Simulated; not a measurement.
# Y2Sb2Ni2, PBE: a self-consistent calculation at fixed positions

Program: an electronic-structure code (development build), plane waves with its own PAW datasets. The cell is strained, with displaced atoms. It was generated, and needn't be a real material.

## Input

Lengths are in Å, energies in eV and positions fractional. Keys for the starting density, mixing and convergence are left out.

```yaml
crystal:
  lattice:
    - [-3.052752, 6.42522, 3.272218]
    - [3.147222, 0.07555, 3.215589]
    - [3.137678, 3.212527, 0.085093]
  atoms:
    - { symbol: "Y", position: [0.248667, 0.769564, 0.414376] }
    - { symbol: "Y", position: [0.757988, 0.278131, 0.489279] }
    - { symbol: Sb, position: [0.013701, 0.042594, 0.984242] }
    - { symbol: Sb, position: [0.476497, 0.539978, 0.99427] }
    - { symbol: Ni, position: [0.130759, 0.33881, 0.228798] }
    - { symbol: Ni, position: [0.641448, 0.849206, 0.249236] }
kpoints:
  mp_grid: { grid: [3, 5, 5], shift: [0.0, 0.0, 0.5] }
magnetization:
  spin_polarized: false
scf:
  occupations: { method: fermi_dirac }
  lower_state_search: "off"
hamiltonian:
  pseudopotentials: { kind: paw }
  xc: pbe
basis:
  ecutwfc: 420
```

## Result

- Free energy: -32349.9038 eV per cell, -5391.6506 eV per atom (its zero depends on the PAW datasets)
- Energy extrapolated to zero smearing: -32349.8946 eV per cell
- Valence electrons: 88
- k-points at the start of the run: 38
- Spin: not polarised

Electrons near each atom are the smooth valence density's integral over a sphere (radii in Å: Y 1.40, Sb 1.40, Ni 1.38). The spheres may overlap, only waves up to 11 Å⁻¹ are summed, and the values aren't ionic charges.

| Atom | Electrons |
|---|---|
| Y 1 | 9.13 |
| Y 2 | 9.01 |
| Sb 3 | 13.33 |
| Sb 4 | 13.32 |
| Ni 5 | 17.95 |
| Ni 6 | 17.72 |

Long-wave Fourier components of the smooth valence density, as the integral over the cell of the density times exp(-iG·r), in electrons:

| h k l | d, Å | Re | Im |
|---|---|---|---|
| 1 0 0 | 7.322 | 1.50 | -2.41 |
| 0 1 1 | 3.818 | 2.10 | -1.52 |
| 0 1 0 | 3.813 | 0.42 | -0.63 |
| 1 0 1 | 3.810 | -1.14 | -4.84 |
| 1 1 1 | 3.735 | 2.34 | 24.1 |
| 2 0 0 | 3.661 | 3.02 | -27.6 |
| 1 -1 0 | 3.620 | 14.6 | 32.7 |
| 0 0 1 | 3.605 | 10.6 | -31.8 |
| 2 0 1 | 3.192 | 0.79 | 7.13 |
| 1 1 0 | 3.185 | 1.33 | -9.63 |
| 1 -1 -1 | 3.118 | 2.00 | 11.3 |
| 2 1 1 | 2.987 | -7.36 | -1.29 |
| 2 -1 0 | 2.873 | 0.51 | -2.79 |
| 1 0 -1 | 2.860 | 2.39 | -3.77 |

This state isn't known to be the ground state. Spin polarisation was switched off, and a magnetic state may lie much lower.
